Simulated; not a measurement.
# Mo6NaS8, a composed functional: a self-consistent calculation at fixed positions

Program: an electronic-structure code (development build), plane waves with its own PAW datasets. The cell is a known structure type with other elements put in, then strained and with its atoms displaced. It was generated, and needn't be a real material.

## Input

Lengths are in Å, energies in eV and positions fractional. Keys for the starting density, mixing and convergence are left out.

```yaml
crystal:
  lattice:
    - [4.676317, 2.747399, 3.789565]
    - [-4.559807, 2.685485, 3.690589]
    - [0.004636, -5.258651, 3.616799]
  atoms:
    - { symbol: Mo, position: [0.419586, 0.558961, 0.259402] }
    - { symbol: Mo, position: [0.245199, 0.420682, 0.560312] }
    - { symbol: Mo, position: [0.560501, 0.226497, 0.417063] }
    - { symbol: Mo, position: [0.596105, 0.436689, 0.761104] }
    - { symbol: Mo, position: [0.769535, 0.592878, 0.43403] }
    - { symbol: Mo, position: [0.435959, 0.772687, 0.566065] }
    - { symbol: Na, position: [0.998669, 0.996058, 0.99079] }
    - { symbol: S, position: [0.784182, 0.399259, 0.126979] }
    - { symbol: S, position: [0.118106, 0.745627, 0.367234] }
    - { symbol: S, position: [0.387367, 0.115766, 0.741836] }
    - { symbol: S, position: [0.248222, 0.623127, 0.883086] }
    - { symbol: S, position: [0.882251, 0.244624, 0.608239] }
    - { symbol: S, position: [0.646605, 0.871596, 0.25282] }
    - { symbol: S, position: [0.230052, 0.225094, 0.217417] }
    - { symbol: S, position: [0.789266, 0.765371, 0.776199] }
kpoints:
  mp_grid: { grid: [3, 3, 3], shift: [0.5, 0.0, 0.0] }
magnetization:
  spin_polarized: false
scf:
  occupations: { method: gaussian, width: 0.1034 }
  lower_state_search: "off"
hamiltonian:
  pseudopotentials: { kind: paw }
  xc: { exchange: r2scan, correlation: pbesol }
basis:
  ecutwfc: 500
```

## Result

- Free energy: -38619.1623 eV per cell, -2574.6108 eV per atom (its zero depends on the PAW datasets)
- Energy extrapolated to zero smearing: -38619.1373 eV per cell
- Valence electrons: 141
- k-points at the start of the run: 14
- Spin: not polarised

Electrons near each atom are the smooth valence density's integral over a sphere (radii in Å: Mo 1.40, Na 1.40, S 1.32). The spheres may overlap, only waves up to 11 Å⁻¹ are summed, and the values aren't ionic charges.

| Atom | Electrons |
|---|---|
| Mo 1 | 13.21 |
| Mo 2 | 13.05 |
| Mo 3 | 12.96 |
| Mo 4 | 12.88 |
| Mo 5 | 13.14 |
| Mo 6 | 13.04 |
| Na 7 | 8.39 |
| S 8 | 5.48 |
| S 9 | 5.54 |
| S 10 | 5.55 |
| S 11 | 5.43 |
| S 12 | 5.49 |
| S 13 | 5.60 |
| S 14 | 5.45 |
| S 15 | 5.46 |

Long-wave Fourier components of the smooth valence density, as its integral over the cell times exp(-iG·r), in electrons:

| h k l | d, Å | Re | Im |
|---|---|---|---|
| 1 0 0 | 6.615 | -29.5 | 1.21 |
| 0 1 0 | 6.450 | -30.6 | 1.66 |
| 0 0 1 | 6.380 | -34.0 | -1.82 |
| 1 0 -1 | 4.632 | 20.0 | 0.26 |
| 1 1 0 | 4.620 | 15.5 | 0.86 |
| 1 -1 0 | 4.617 | 15.7 | -1.40 |
| 0 1 -1 | 4.580 | 14.8 | -1.73 |
| 1 0 1 | 4.554 | 20.7 | 1.20 |
| 0 1 1 | 4.493 | 19.1 | 0.47 |
| 1 1 -1 | 3.788 | 7.94 | -2.19 |
| 1 -1 1 | 3.744 | 10.4 | -2.37 |
| 1 -1 -1 | 3.737 | 6.80 | -0.91 |
| 1 1 1 | 3.697 | 14.0 | 0.58 |
| 2 0 0 | 3.308 | -1.48 | 3.21 |

This state isn't known to be the ground state.
